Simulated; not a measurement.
# CsAlNi2O8, r2SCAN: a self-consistent calculation at fixed positions

Program: an electronic-structure code (development build), plane waves with its own PAW datasets. The cell is a known structure type with other elements put in, then strained and with its atoms displaced. It was generated, and needn't be a real material.

## Input

Lengths are in Å, energies in eV and positions fractional. Keys for the starting density, mixing and convergence are left out.

```yaml
crystal:
  lattice:
    - [5.231335, -0.038151, -0.021476]
    - [-2.648708, 4.756591, -0.02814]
    - [-0.031093, -0.064997, 7.802842]
  atoms:
    - { symbol: Cs, position: [0.994602, 0.99211, 0.995915] }
    - { symbol: Al, position: [0.996416, 0.00177, 0.498337] }
    - { symbol: Ni, position: [0.341189, 0.677012, 0.702264] }
    - { symbol: Ni, position: [0.670533, 0.33363, 0.296726] }
    - { symbol: O, position: [0.341654, 0.668547, 0.920226] }
    - { symbol: O, position: [0.667015, 0.334933, 0.079381] }
    - { symbol: O, position: [0.16005, 0.323937, 0.636661] }
    - { symbol: O, position: [0.673095, 0.833312, 0.634195] }
    - { symbol: O, position: [0.154907, 0.836553, 0.635339] }
    - { symbol: O, position: [0.317413, 0.16185, 0.360828] }
    - { symbol: O, position: [0.836309, 0.681283, 0.368134] }
    - { symbol: O, position: [0.847404, 0.165857, 0.362159] }
kpoints:
  mp_grid: { grid: [4, 4, 3], shift: [0.0, 0.0, 0.5] }
magnetization:
  spin_polarized: false
scf:
  occupations: { method: fermi_dirac }
  lower_state_search: "off"
hamiltonian:
  pseudopotentials: { kind: paw }
  xc: r2scan
basis:
  ecutwfc: 500
```

## Result

- Free energy: -22453.3874 eV per cell, -1871.1156 eV per atom (its zero depends on the PAW datasets)
- Energy extrapolated to zero smearing: -22453.2531 eV per cell
- Valence electrons: 96
- k-points at the start of the run: 26
- Spin: not polarised

Electrons near each atom are the smooth valence density's integral over a sphere (radii in Å: Cs 1.40, Al 1.40, Ni 1.38, O 0.95). The spheres may overlap, only waves up to 11 Å⁻¹ are summed, and the values aren't ionic charges.

| Atom | Electrons |
|---|---|
| Cs 1 | 6.69 |
| Al 2 | 4.52 |
| Ni 3 | 20.05 |
| Ni 4 | 19.82 |
| O 5 | 5.49 |
| O 6 | 5.49 |
| O 7 | 5.63 |
| O 8 | 5.76 |
| O 9 | 5.69 |
| O 10 | 5.67 |
| O 11 | 5.65 |
| O 12 | 5.71 |

Long-wave Fourier components of the smooth valence density, as its integral over the cell times exp(-iG·r), in electrons:

| h k l | d, Å | Re | Im |
|---|---|---|---|
| 0 0 1 | 7.802 | -17.4 | 0.08 |
| 0 1 0 | 4.737 | -6.76 | 0.91 |
| 1 -1 0 | 4.607 | -7.14 | 0.33 |
| 1 0 0 | 4.551 | -7.58 | 0.79 |
| 0 1 -1 | 4.079 | 35.2 | -0.96 |
| 0 1 1 | 4.019 | -36.1 | 0.45 |
| 1 -1 1 | 3.969 | -34.9 | -0.21 |
| 1 -1 -1 | 3.966 | 33.7 | -0.25 |
| 1 0 -1 | 3.958 | -35.2 | 1.10 |
| 1 0 1 | 3.906 | 33.1 | -0.89 |
| 0 0 2 | 3.901 | -17.5 | 0.10 |
| 0 1 -2 | 3.036 | -3.14 | 0.47 |
| 0 1 2 | 2.987 | 24.1 | 0.48 |
| 1 0 -2 | 2.984 | 24.4 | -0.68 |

This state isn't known to be the ground state.
